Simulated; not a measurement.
# Cr4O6, a composed functional: a self-consistent calculation at fixed positions

Program: an electronic-structure code (development build), plane waves with its own PAW datasets. The cell is strained, with displaced atoms. It was generated, and needn't be a real material.

## Input

Lengths are in Å, energies in eV and positions fractional. Keys for the starting density, mixing and convergence are left out.

```yaml
crystal:
  lattice:
    - [5.36954175, -0.10511572, -0.08329639]
    - [2.99373298, 4.4288502, 0.01505629]
    - [2.98491451, 1.63453469, 4.18678842]
  atoms:
    - { symbol: Cr, position: [0.08669461, 0.11190788, 0.08183731] }
    - { symbol: Cr, position: [0.39864264, 0.41340921, 0.39587916] }
    - { symbol: Cr, position: [0.88755396, 0.90000858, 0.89595257] }
    - { symbol: Cr, position: [0.58287427, 0.59319118, 0.62800898] }
    - { symbol: O, position: [0.69903272, 0.81169215, 0.24692928] }
    - { symbol: O, position: [0.24218523, 0.70022754, 0.8215551] }
    - { symbol: O, position: [0.80148766, 0.23944784, 0.70187944] }
    - { symbol: O, position: [0.29681819, 0.19135412, 0.74385571] }
    - { symbol: O, position: [0.74951251, 0.29616303, 0.21195967] }
    - { symbol: O, position: [0.19941026, 0.76357023, 0.29300434] }
kpoints:
  mp_grid: { grid: [3, 3, 3], shift: [0, 0, 0] }
magnetization:
  spin_polarized: false
scf:
  occupations: { method: fermi_dirac }
hamiltonian:
  pseudopotentials: { kind: paw }
  xc:
    exchange: hjs_pbesol
    correlation: pbesol
    exx: { coeff: 0.214, omega: 0.183 }
basis:
  ecutwfc: 420
```

## Result

The hybrid ran on the mesh above. Its free energy and density were then corrected to a 4×4×4 mesh, by adding the change that a PBEsol run showed between the two meshes.

- Free energy: -16775.4957 eV per cell, -1677.5496 eV per atom (its zero depends on the PAW datasets)
- Valence electrons: 92
- k-points at the start of the run: 14
- Spin: not polarised

Electrons near each atom are the smooth valence density's integral over a sphere (radii in Å: Cr 1.40, O 0.95). The spheres may overlap, only waves up to 11 Å⁻¹ are summed, and the values aren't ionic charges.

| Atom | Electrons |
|---|---|
| Cr 1 | 18.32 |
| Cr 2 | 17.92 |
| Cr 3 | 18.25 |
| Cr 4 | 17.34 |
| O 5 | 6.15 |
| O 6 | 6.30 |
| O 7 | 6.47 |
| O 8 | 6.36 |
| O 9 | 6.35 |
| O 10 | 6.38 |

Long-wave Fourier components of the smooth valence density, as its integral over the cell times exp(-iG·r), in electrons:

| h k l | d, Å | Re | Im |
|---|---|---|---|
| 1 1 1 | 4.487 | 0.58 | -1.00 |
| 1 0 0 | 4.255 | -0.28 | 0.34 |
| 0 0 1 | 4.209 | 2.40 | 2.07 |
| 0 1 0 | 4.143 | 0.22 | -0.33 |
| 0 1 1 | 3.761 | 21.2 | 0.78 |
| 1 1 0 | 3.674 | 23.6 | 0.77 |
| 1 0 1 | 3.656 | 21.8 | 0.53 |
| 1 1 2 | 2.691 | -34.9 | 0.96 |
| 2 1 1 | 2.681 | -34.4 | -3.57 |
| 1 2 1 | 2.663 | -34.1 | -0.05 |
| 1 0 -1 | 2.595 | 25.3 | 1.46 |
| 1 -1 0 | 2.558 | 24.7 | 3.30 |
| 0 1 -1 | 2.510 | 24.1 | 0.36 |
| 1 2 2 | 2.322 | -0.02 | -4.00 |

This state isn't known to be the ground state.
